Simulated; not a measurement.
# SrP2, PBE: a self-consistent calculation at fixed positions

Program: an electronic-structure code (development build), plane waves with its own PAW datasets. The cell is a known structure type with other elements put in, at an estimated volume. It was generated, and needn't be a real material.

## Input

Lengths are in Å, energies in eV and positions fractional. Keys for the starting density, mixing and convergence are left out.

```yaml
crystal:
  lattice:
    - [0.0, 3.07007, 3.07007]
    - [3.07007, 0.0, 3.07007]
    - [3.07007, 3.07007, 0.0]
  atoms:
    - { symbol: Sr, position: [0.0, 0.0, 0.0] }
    - { symbol: P, position: [0.25, 0.25, 0.25] }
    - { symbol: P, position: [0.75, 0.75, 0.75] }
kpoints:
  mp_grid: { grid: [5, 5, 5], shift: [0.0, 0.0, 0.0] }
magnetization:
  spin_polarized: false
scf:
  occupations: { method: fermi_dirac }
  lower_state_search: "off"
hamiltonian:
  pseudopotentials: { kind: paw }
  xc: pbe
basis:
  ecutwfc: 420
```

## Result

- Free energy: -5053.5503 eV per cell, -1684.5168 eV per atom (its zero depends on the PAW datasets)
- Energy extrapolated to zero smearing: -5053.5218 eV per cell
- Valence electrons: 20
- k-points at the start of the run: 10
- Spin: not polarised

Electrons near each atom are the smooth valence density's integral over a sphere (radii in Å: Sr 1.40, P 1.39). The spheres may overlap, only waves up to 11 Å⁻¹ are summed, and the values aren't ionic charges.

| Atom | Electrons |
|---|---|
| Sr 1 | 8.62 |
| P 2 | 4.40 |
| P 3 | 4.40 |

Long-wave Fourier components of the smooth valence density, as its integral over the cell times exp(-iG·r), in electrons:

| h k l | d, Å | Re | Im |
|---|---|---|---|
| 0 0 1 | 3.545 | 5.60 | 0.00 |
| 0 1 0 | 3.545 | 5.60 | 0.00 |
| 1 0 0 | 3.545 | 5.60 | 0.00 |
| 1 1 1 | 3.545 | 5.60 | 0.00 |
| 0 1 1 | 3.070 | 1.12 | 0.00 |
| 1 0 1 | 3.070 | 1.12 | 0.00 |
| 1 1 0 | 3.070 | 1.12 | 0.00 |
| 0 1 -1 | 2.171 | 3.87 | 0.00 |
| 1 0 -1 | 2.171 | 3.87 | 0.00 |
| 1 1 2 | 2.171 | 3.87 | 0.00 |
| 1 -1 0 | 2.171 | 3.87 | 0.00 |
| 1 2 1 | 2.171 | 3.87 | 0.00 |
| 2 1 1 | 2.171 | 3.87 | 0.00 |
| 0 1 2 | 1.851 | 1.84 | 0.00 |

This state isn't known to be the ground state.
